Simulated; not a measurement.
# Ru2As4, r2SCAN: a self-consistent calculation at fixed positions

Program: an electronic-structure code (development build), plane waves with its own PAW datasets. The cell is disordered. It was generated, and needn't be a real material.

## Input

Lengths are in Å, energies in eV and positions fractional. Keys for the starting density, mixing and convergence are left out.

```yaml
crystal:
  lattice:
    - [4.494979, -1.048402, 0.537127]
    - [-0.430007, 4.394556, 0.127053]
    - [-0.748515, 0.252974, 5.272325]
  atoms:
    - { symbol: Ru, position: [0.104839, 0.217405, 0.041479] }
    - { symbol: Ru, position: [0.677608, 0.096318, 0.642458] }
    - { symbol: As, position: [0.487591, 0.911997, 0.189842] }
    - { symbol: As, position: [0.69733, 0.500699, 0.080518] }
    - { symbol: As, position: [0.105431, 0.749807, 0.761978] }
    - { symbol: As, position: [0.257617, 0.377186, 0.510318] }
kpoints:
  mp_grid: { grid: [4, 4, 4], shift: [0.0, 0.5, 0.0] }
magnetization:
  spin_polarized: false
scf:
  occupations: { method: methfessel_paxton, width: 0.099 }
  lower_state_search: "off"
hamiltonian:
  pseudopotentials: { kind: paw }
  xc: r2scan
basis:
  ecutwfc: 500
```

## Result

- Free energy: -31236.1920 eV per cell, -5206.0320 eV per atom (its zero depends on the PAW datasets)
- Energy extrapolated to zero smearing: -31236.1924 eV per cell
- Valence electrons: 92
- k-points at the start of the run: 32
- Spin: not polarised

Electrons near each atom are the smooth valence density's integral over a sphere (radii in Å: Ru 1.40, As 1.40). The spheres may overlap, only waves up to 11 Å⁻¹ are summed, and the values aren't ionic charges.

| Atom | Electrons |
|---|---|
| Ru 1 | 15.20 |
| Ru 2 | 14.99 |
| As 3 | 14.22 |
| As 4 | 14.24 |
| As 5 | 14.21 |
| As 6 | 14.11 |

Long-wave Fourier components of the smooth valence density, as its integral over the cell times exp(-iG·r), in electrons:

| h k l | d, Å | Re | Im |
|---|---|---|---|
| 0 0 1 | 5.310 | 8.69 | 2.49 |
| 1 0 0 | 4.410 | -2.68 | -5.48 |
| 0 1 0 | 4.177 | 2.16 | -8.95 |
| 1 -1 0 | 3.660 | -6.23 | 6.21 |
| 0 1 1 | 3.425 | -4.72 | 6.62 |
| 1 0 -1 | 3.400 | 2.98 | -7.82 |
| 1 0 1 | 3.385 | 7.52 | 20.7 |
| 0 1 -1 | 3.158 | 1.21 | 1.75 |
| 1 -1 -1 | 3.128 | -0.68 | -3.36 |
| 1 -1 1 | 2.911 | 9.01 | -17.9 |
| 0 0 2 | 2.655 | 3.81 | -26.5 |
| 1 1 0 | 2.646 | -7.41 | 0.77 |
| 1 1 1 | 2.417 | -21.5 | -14.5 |
| 0 1 2 | 2.330 | -21.9 | -25.9 |

This state isn't known to be the ground state.
